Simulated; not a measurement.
# Tl2Cl2O8, a composed functional: a self-consistent calculation at fixed positions

Program: an electronic-structure code (development build), plane waves with its own PAW datasets. The cell is a slab in vacuum. It was generated, and needn't be a real material.

## Input

Lengths are in Å, energies in eV and positions fractional. Keys for the starting density, mixing and convergence are left out.

```yaml
crystal:
  lattice:
    - [5.410683, 0.0, 0.0]
    - [2.675503, 4.665358, 0.0]
    - [0.0, 0.0, 16.430093]
  atoms:
    - { symbol: Tl, position: [0.703565, 0.721209, 0.186109] }
    - { symbol: Tl, position: [0.033702, 0.063887, 0.448056] }
    - { symbol: Cl, position: [0.066635, 0.03773, 0.050978] }
    - { symbol: Cl, position: [0.379388, 0.386771, 0.321731] }
    - { symbol: O, position: [0.226273, 0.245496, 0.084644] }
    - { symbol: O, position: [0.523331, 0.602423, 0.34634] }
    - { symbol: O, position: [0.743549, 0.238065, 0.081139] }
    - { symbol: O, position: [0.013776, 0.596976, 0.353861] }
    - { symbol: O, position: [0.385852, 0.383062, 0.214907] }
    - { symbol: O, position: [0.697088, 0.734108, 0.486699] }
    - { symbol: O, position: [0.237063, 0.728236, 0.080821] }
    - { symbol: O, position: [0.525982, 0.090889, 0.348128] }
kpoints:
  mp_grid: { grid: [4, 4, 1], shift: [0.0, 0.0, 0.0] }
magnetization:
  spin_polarized: false
scf:
  occupations: { method: fermi_dirac }
  lower_state_search: "off"
hamiltonian:
  pseudopotentials: { kind: paw }
  xc: { exchange: r2scan, correlation: pbesol }
basis:
  ecutwfc: 500
```

## Result

- Free energy: -29649.0664 eV per cell, -2470.7555 eV per atom (its zero depends on the PAW datasets)
- Energy extrapolated to zero smearing: -29648.8746 eV per cell
- Valence electrons: 88
- k-points at the start of the run: 10
- Spin: not polarised

Electrons near each atom are the smooth valence density's integral over a sphere (radii in Å: Tl 1.40, Cl 1.28, O 0.95). The spheres may overlap, only waves up to 11 Å⁻¹ are summed, and the values aren't ionic charges.

| Atom | Electrons |
|---|---|
| Tl 1 | 11.07 |
| Tl 2 | 11.04 |
| Cl 3 | 7.53 |
| Cl 4 | 7.86 |
| O 5 | 5.43 |
| O 6 | 5.50 |
| O 7 | 5.64 |
| O 8 | 5.44 |
| O 9 | 5.48 |
| O 10 | 5.22 |
| O 11 | 5.75 |
| O 12 | 5.88 |

Long-wave Fourier components of the smooth valence density, as its integral over the cell times exp(-iG·r), in electrons:

| h k l | d, Å | Re | Im |
|---|---|---|---|
| 0 0 1 | 16.430 | -3.05 | -53.5 |
| 0 0 2 | 8.215 | 6.28 | -0.25 |
| 0 0 3 | 5.477 | 0.01 | -26.6 |
| 1 0 0 | 4.694 | -2.38 | -0.51 |
| 1 1 0 | 4.668 | 0.23 | -1.07 |
| 0 1 0 | 4.665 | -0.80 | 1.27 |
| 1 0 1 | 4.513 | -0.20 | 3.08 |
| 1 0 -1 | 4.513 | 0.63 | -15.0 |
| 1 1 1 | 4.490 | 10.2 | 5.30 |
| 1 1 -1 | 4.490 | -0.45 | -3.47 |
| 0 1 1 | 4.488 | 0.33 | 2.44 |
| 0 1 -1 | 4.488 | -2.26 | -13.2 |
| 0 0 4 | 4.107 | -8.92 | -7.74 |
| 1 0 2 | 4.075 | 19.1 | -3.72 |

This state isn't known to be the ground state.
